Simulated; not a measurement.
# Se, a composed functional: a self-consistent calculation at fixed positions

Program: an electronic-structure code (development build), plane waves with its own PAW datasets. The system is an isolated atom, molecule or cluster in a periodic box.

## Input

Lengths are in Å, energies in eV and positions fractional. Keys for the starting density, mixing and convergence are left out.

```yaml
crystal:
  lattice:
    - [10.529708, 0.0, 0.0]
    - [0.0, 9.735205, 0.0]
    - [0.0, 0.0, 10.347842]
  atoms:
    - { symbol: Se, position: [0.716788, 0.467192, 0.116547] }
kpoints:
  mp_grid: { grid: [1, 1, 1], shift: [0.0, 0.0, 0.0] }
magnetization:
  spin_polarized: false
scf:
  occupations: { method: cold, width: 0.0499 }
  lower_state_search: "off"
hamiltonian:
  pseudopotentials: { kind: paw }
  xc:
    exchange: { pbe: { weight: 1.0, kappa: 1.208, mu: 0.1076 } }
    correlation: { pbe: { weight: 1.0, beta: 0.037 } }
basis:
  ecutwfc: 420
```

## Result

- Free energy: -5416.1652 eV per cell, -5416.1652 eV per atom (its zero depends on the PAW datasets)
- Energy extrapolated to zero smearing: -5416.1530 eV per cell
- Valence electrons: 16
- k-points at the start of the run: 1
- Spin: not polarised

Electrons near each atom are the smooth valence density's integral over a sphere (radii in Å: Se 1.40). The spheres may overlap, only waves up to 11 Å⁻¹ are summed, and the values aren't ionic charges.

| Atom | Electrons |
|---|---|
| Se 1 | 14.46 |

Long-wave Fourier components of the smooth valence density, as its integral over the cell times exp(-iG·r), in electrons:

| h k l | d, Å | Re | Im |
|---|---|---|---|
| 1 0 0 | 10.530 | -3.19 | 15.0 |
| 0 0 1 | 10.348 | 11.4 | -10.3 |
| 0 1 0 | 9.735 | -14.9 | -3.13 |
| 1 0 1 | 7.380 | 7.39 | 12.8 |
| 1 0 -1 | 7.380 | -11.9 | 8.71 |
| 1 1 0 | 7.148 | 5.93 | -13.5 |
| 1 -1 0 | 7.148 | 0.04 | -14.7 |
| 0 1 1 | 7.090 | -12.7 | 7.38 |
| 0 1 -1 | 7.090 | -8.69 | -11.9 |
| 1 1 1 | 5.881 | -4.42 | -13.5 |
| 1 1 -1 | 5.881 | 12.9 | -5.83 |
| 1 -1 1 | 5.881 | -9.45 | -10.6 |
| 1 -1 -1 | 5.881 | 9.50 | -10.5 |
| 2 0 0 | 5.265 | -12.6 | -5.59 |

This state isn't known to be the ground state.
